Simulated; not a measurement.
# TiSe2Li, PBEsol with spin-orbit coupling: a self-consistent calculation at fixed positions

Program: an electronic-structure code (development build), plane waves with its own PAW datasets. The cell is a known structure type with other elements put in, then strained and with its atoms displaced. It was generated, and needn't be a real material.

## Input

Lengths are in Å, energies in eV and positions fractional. Keys for the starting density, mixing and convergence are left out.

```yaml
crystal:
  lattice:
    - [3.780552, -0.061468, -0.054883]
    - [-1.943509, 3.077112, 0.048419]
    - [-0.091779, 0.040507, 5.988224]
  atoms:
    - { symbol: Ti, position: [0.0025, 0.999969, 0.001665], spin: 1, spin_axis: [0.01415, 0.99944, 0.03018] }
    - { symbol: Se, position: [0.354876, 0.687549, 0.258268] }
    - { symbol: Se, position: [0.650763, 0.313482, 0.758659] }
    - { symbol: Li, position: [0.013426, 0.008661, 0.48193] }
kpoints:
  mp_grid: { grid: [6, 6, 3], shift: [0.0, 0.5, 0.5] }
magnetization:
  noncollinear: true
  spin_orbit: true
scf:
  occupations: { method: gaussian, width: 0.1452 }
hamiltonian:
  pseudopotentials: { kind: paw_fr }
  xc: pbesol
basis:
  ecutwfc: 420
```

## Result

- Free energy: -13530.5407 eV per cell, -3382.6352 eV per atom (its zero depends on the PAW datasets)
- Energy extrapolated to zero smearing: -13530.5266 eV per cell
- Valence electrons: 47
- k-points at the start of the run: 108
- Spin: spinor wavefunctions
- Total spin moment of the cell: about (0.0, 0.3, 0.0) μB

Electrons near each atom are the smooth valence density's integral over a sphere (radii in Å: Ti 1.40, Se 1.40, Li 1.40). The spheres may overlap, only waves up to 11 Å⁻¹ are summed, and the values aren't ionic charges. The spin moments are the program's own, under a smooth weight round each atom that overlaps its neighbours', so an atom can show some of a neighbour's spin and they needn't add up to the total.

| Atom | Electrons | Spin moment (x, y, z), μB |
|---|---|---|
| Ti 1 | 10.97 | 0.00, 0.21, 0.01 |
| Se 2 | 15.21 | 0.00, 0.00, 0.00 |
| Se 3 | 15.20 | 0.00, 0.00, 0.00 |
| Li 4 | 3.04 | 0.00, 0.00, 0.00 |

Long-wave Fourier components of the smooth valence density, as the integral over the cell of the density times exp(-iG·r), in electrons:

| h k l | d, Å | Re | Im |
|---|---|---|---|
| 0 0 1 | 5.986 | 7.81 | -0.40 |
| 1 -1 0 | 3.259 | -1.99 | -0.01 |
| 1 0 0 | 3.163 | -4.03 | -0.05 |
| 0 1 0 | 3.045 | 0.73 | -0.07 |
| 0 0 2 | 2.993 | -12.7 | 2.61 |
| 1 -1 -1 | 2.902 | -13.1 | -0.49 |
| 1 -1 1 | 2.824 | 23.1 | -1.56 |
| 1 0 -1 | 2.818 | 21.9 | 0.92 |
| 1 0 1 | 2.776 | -11.5 | 0.94 |
| 0 1 1 | 2.728 | 23.7 | -1.24 |
| 0 1 -1 | 2.700 | -13.7 | -0.57 |
| 1 -1 -2 | 2.241 | 15.7 | 0.42 |
| 1 0 -2 | 2.194 | 17.0 | 0.45 |
| 1 -1 2 | 2.170 | 15.3 | -0.92 |

This state isn't known to be the ground state.
